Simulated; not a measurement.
# Bi2Te2S, BLYP: a self-consistent calculation at fixed positions

Program: an electronic-structure code (development build), plane waves with its own PAW datasets. The cell is strained, with displaced atoms. It was generated, and needn't be a real material.

## Input

Lengths are in Å, energies in eV and positions fractional. Keys for the starting density, mixing and convergence are left out.

```yaml
crystal:
  lattice:
    - [4.238336, -0.035521, -0.050306]
    - [-2.14993, 3.704314, -0.005555]
    - [-2.246903, 1.163805, 10.256012]
  atoms:
    - { symbol: Bi, position: [0.052978, 0.82387, 0.298757] }
    - { symbol: Bi, position: [0.915313, 0.107994, 0.639076] }
    - { symbol: Te, position: [0.712586, 0.218944, 0.167349] }
    - { symbol: Te, position: [0.266317, 0.633375, 0.881745] }
    - { symbol: S, position: [0.433836, 0.491837, 0.483671] }
kpoints:
  mp_grid: { grid: [5, 5, 2], shift: [0.0, 0.5, 0.0] }
magnetization:
  spin_polarized: false
scf:
  occupations: { method: gaussian, width: 0.2169 }
  lower_state_search: "off"
hamiltonian:
  pseudopotentials: { kind: paw }
  xc: blyp
basis:
  ecutwfc: 420
```

## Result

- Free energy: -39750.9441 eV per cell, -7950.1888 eV per atom (its zero depends on the PAW datasets)
- Energy extrapolated to zero smearing: -39750.9308 eV per cell
- Valence electrons: 68
- k-points at the start of the run: 26
- Spin: not polarised

Electrons near each atom are the smooth valence density's integral over a sphere (radii in Å: Bi 1.40, Te 1.40, S 1.32). The spheres may overlap, only waves up to 11 Å⁻¹ are summed, and the values aren't ionic charges.

| Atom | Electrons |
|---|---|
| Bi 1 | 12.90 |
| Bi 2 | 12.63 |
| Te 3 | 14.25 |
| Te 4 | 13.95 |
| S 5 | 5.27 |

Long-wave Fourier components of the smooth valence density, as its integral over the cell times exp(-iG·r), in electrons:

| h k l | d, Å | Re | Im |
|---|---|---|---|
| 0 0 1 | 10.238 | -0.05 | -6.00 |
| 0 0 2 | 5.119 | -12.5 | -1.85 |
| 1 -1 -1 | 3.679 | 4.86 | -3.92 |
| 0 1 0 | 3.667 | 2.91 | -0.28 |
| 1 0 0 | 3.609 | 10.1 | 0.10 |
| 1 -1 0 | 3.588 | -10.4 | 8.19 |
| 1 0 -1 | 3.571 | -16.4 | -2.87 |
| 0 1 1 | 3.571 | -9.02 | -2.80 |
| 0 0 3 | 3.413 | -5.11 | 17.2 |
| 1 -1 -2 | 3.350 | 1.17 | 7.35 |
| 0 1 -1 | 3.345 | -4.16 | 6.51 |
| 1 0 1 | 3.258 | 2.84 | -3.63 |
| 1 0 -2 | 3.176 | -33.2 | -3.31 |
| 1 -1 1 | 3.153 | -33.5 | 6.64 |

This state isn't known to be the ground state.
